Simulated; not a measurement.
# Fe7Mo6, a composed functional: a self-consistent calculation at fixed positions

Program: an electronic-structure code (development build), plane waves with its own PAW datasets. The cell is strained, with displaced atoms. It was generated, and needn't be a real material.

## Input

Lengths are in Å, energies in eV and positions fractional. Keys for the starting density, mixing and convergence are left out.

```yaml
crystal:
  lattice:
    - [4.771111, -0.006464, -0.001591]
    - [-2.390332, 1.351024, 8.783616]
    - [2.391154, -4.098215, 0.007352]
  atoms:
    - { symbol: Fe, position: [0.956395, 0.003228, 0.111207] }
    - { symbol: Fe, position: [0.502301, 0.763329, 0.14316] }
    - { symbol: Fe, position: [0.108011, 0.753051, 0.04129] }
    - { symbol: Fe, position: [0.095372, 0.800846, 0.590218] }
    - { symbol: Fe, position: [0.915809, 0.269192, 0.440826] }
    - { symbol: Fe, position: [0.97793, 0.250859, 0.844478] }
    - { symbol: Fe, position: [0.366902, 0.247522, 0.961206] }
    - { symbol: Mo, position: [0.135814, 0.495528, 0.205022] }
    - { symbol: Mo, position: [0.831366, 0.533044, 0.818299] }
    - { symbol: Mo, position: [0.372408, 0.046961, 0.276139] }
    - { symbol: Mo, position: [0.68628, 0.971873, 0.643962] }
    - { symbol: Mo, position: [0.502501, 0.336681, 0.443207] }
    - { symbol: Mo, position: [0.494739, 0.668879, 0.572775] }
kpoints:
  mp_grid: { grid: [5, 2, 5], shift: [0.0, 0.0, 0.5] }
magnetization:
  spin_polarized: false
scf:
  occupations: { method: fermi_dirac }
  lower_state_search: "off"
hamiltonian:
  pseudopotentials: { kind: paw }
  xc: { exchange: b88, correlation: pbe }
basis:
  ecutwfc: 420
```

## Result

- Free energy: -61237.7636 eV per cell, -4710.5972 eV per atom (its zero depends on the PAW datasets)
- Energy extrapolated to zero smearing: -61237.4788 eV per cell
- Valence electrons: 196
- k-points at the start of the run: 26
- Spin: not polarised

Electrons near each atom are the smooth valence density's integral over a sphere (radii in Å: Fe 1.40, Mo 1.40). The spheres may overlap, only waves up to 11 Å⁻¹ are summed, and the values aren't ionic charges.

| Atom | Electrons |
|---|---|
| Fe 1 | 16.28 |
| Fe 2 | 16.70 |
| Fe 3 | 16.76 |
| Fe 4 | 16.47 |
| Fe 5 | 16.84 |
| Fe 6 | 16.45 |
| Fe 7 | 16.41 |
| Mo 8 | 12.95 |
| Mo 9 | 12.87 |
| Mo 10 | 12.88 |
| Mo 11 | 12.82 |
| Mo 12 | 13.12 |
| Mo 13 | 13.06 |

Long-wave Fourier components of the smooth valence density, as its integral over the cell times exp(-iG·r), in electrons:

| h k l | d, Å | Re | Im |
|---|---|---|---|
| 0 1 0 | 8.786 | 6.48 | 0.01 |
| 0 2 0 | 4.393 | -36.4 | 7.82 |
| 1 -1 1 | 4.077 | 15.3 | -2.98 |
| 1 0 0 | 4.067 | 17.1 | -10.3 |
| 0 0 1 | 4.049 | 8.72 | -7.36 |
| 1 0 1 | 3.940 | -5.50 | -5.38 |
| 1 -1 0 | 3.933 | -6.60 | 7.65 |
| 0 1 -1 | 3.906 | 0.88 | 10.3 |
| 1 -2 1 | 3.496 | -0.92 | -4.35 |
| 1 1 0 | 3.488 | 10.6 | -4.80 |
| 0 1 1 | 3.484 | 7.32 | -5.09 |
| 1 1 1 | 3.252 | -9.91 | 2.54 |
| 1 -2 0 | 3.249 | 2.29 | 13.0 |
| 0 2 -1 | 3.228 | -2.99 | 0.94 |

This state isn't known to be the ground state.
